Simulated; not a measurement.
# Pd2F6, PBE with spin-orbit coupling: a self-consistent calculation at fixed positions

Program: an electronic-structure code (development build), plane waves with its own PAW datasets. The cell is a known structure type with other elements put in, then strained and with its atoms displaced. It was generated, and needn't be a real material.

## Input

Lengths are in Å, energies in eV and positions fractional. Keys for the starting density, mixing and convergence are left out.

```yaml
crystal:
  lattice:
    - [-0.079268, -2.740276, 4.110595]
    - [2.313631, -1.552759, -4.132914]
    - [3.173282, 1.650275, 4.094894]
  atoms:
    - { symbol: Pd, position: [0.991743, 0.033655, 0.021286], spin: 1, spin_axis: [0.58364, 0.30353, 0.75315] }
    - { symbol: Pd, position: [0.501549, 0.480952, 0.494644], spin: -1, spin_axis: [0.58364, 0.30353, 0.75315] }
    - { symbol: F, position: [0.38133, 0.877852, 0.756608] }
    - { symbol: F, position: [0.085231, 0.236693, 0.737568] }
    - { symbol: F, position: [0.757746, 0.605501, 0.76979] }
    - { symbol: F, position: [0.600104, 0.087889, 0.231584] }
    - { symbol: F, position: [0.943512, 0.758442, 0.240565] }
    - { symbol: F, position: [0.246256, 0.401602, 0.263764] }
kpoints:
  mp_grid: { grid: [5, 5, 4], shift: [0.5, 0.0, 0.0] }
magnetization:
  noncollinear: true
  spin_orbit: true
scf:
  occupations: { method: fermi_dirac }
hamiltonian:
  pseudopotentials: { kind: paw_fr }
  xc: pbe
basis:
  ecutwfc: 420
```

## Result

- Free energy: -18792.5921 eV per cell, -2349.0740 eV per atom (its zero depends on the PAW datasets)
- Energy extrapolated to zero smearing: -18792.5122 eV per cell
- Valence electrons: 78
- k-points at the start of the run: 100
- Spin: spinor wavefunctions
- Total spin moment of the cell: about (-0.2, 0.3, -0.2) μB

Electrons near each atom are the smooth valence density's integral over a sphere (radii in Å: Pd 1.40, F 0.96). The spheres may overlap, only waves up to 11 Å⁻¹ are summed, and the values aren't ionic charges. The spin moments are the program's own, under a smooth weight round each atom that overlaps its neighbours', so an atom can show some of a neighbour's spin and they needn't add up to the total.

| Atom | Electrons | Spin moment (x, y, z), μB |
|---|---|---|
| Pd 1 | 17.81 | -0.07, 0.07, -0.04 |
| Pd 2 | 17.48 | -0.10, 0.10, -0.09 |
| F 3 | 6.65 | -0.01, 0.01, -0.01 |
| F 4 | 6.70 | -0.02, 0.02, -0.02 |
| F 5 | 6.67 | -0.02, 0.02, -0.02 |
| F 6 | 6.75 | -0.02, 0.02, -0.02 |
| F 7 | 6.64 | -0.02, 0.02, -0.01 |
| F 8 | 6.75 | -0.02, 0.02, -0.02 |

Long-wave Fourier components of the smooth valence density, as the integral over the cell of the density times exp(-iG·r), in electrons:

| h k l | d, Å | Re | Im |
|---|---|---|---|
| 0 0 1 | 4.665 | 0.97 | -2.35 |
| 1 -1 1 | 4.114 | -1.27 | 2.46 |
| 0 1 0 | 4.075 | 0.42 | -3.15 |
| 1 0 0 | 4.037 | 1.95 | -0.71 |
| 1 -1 0 | 3.717 | 26.2 | 1.71 |
| 0 1 -1 | 3.609 | 28.5 | 1.85 |
| 1 0 1 | 3.593 | 25.6 | 1.14 |
| 0 1 1 | 2.716 | 18.6 | -1.11 |
| 1 0 -1 | 2.700 | 19.4 | 2.99 |
| 1 -1 2 | 2.695 | 20.8 | 0.49 |
| 1 -2 1 | 2.491 | 3.93 | 2.44 |
| 2 -1 1 | 2.469 | 2.91 | 1.69 |
| 1 1 0 | 2.420 | 7.29 | -0.32 |
| 1 -1 -1 | 2.373 | -1.18 | 2.96 |

This state isn't known to be the ground state.
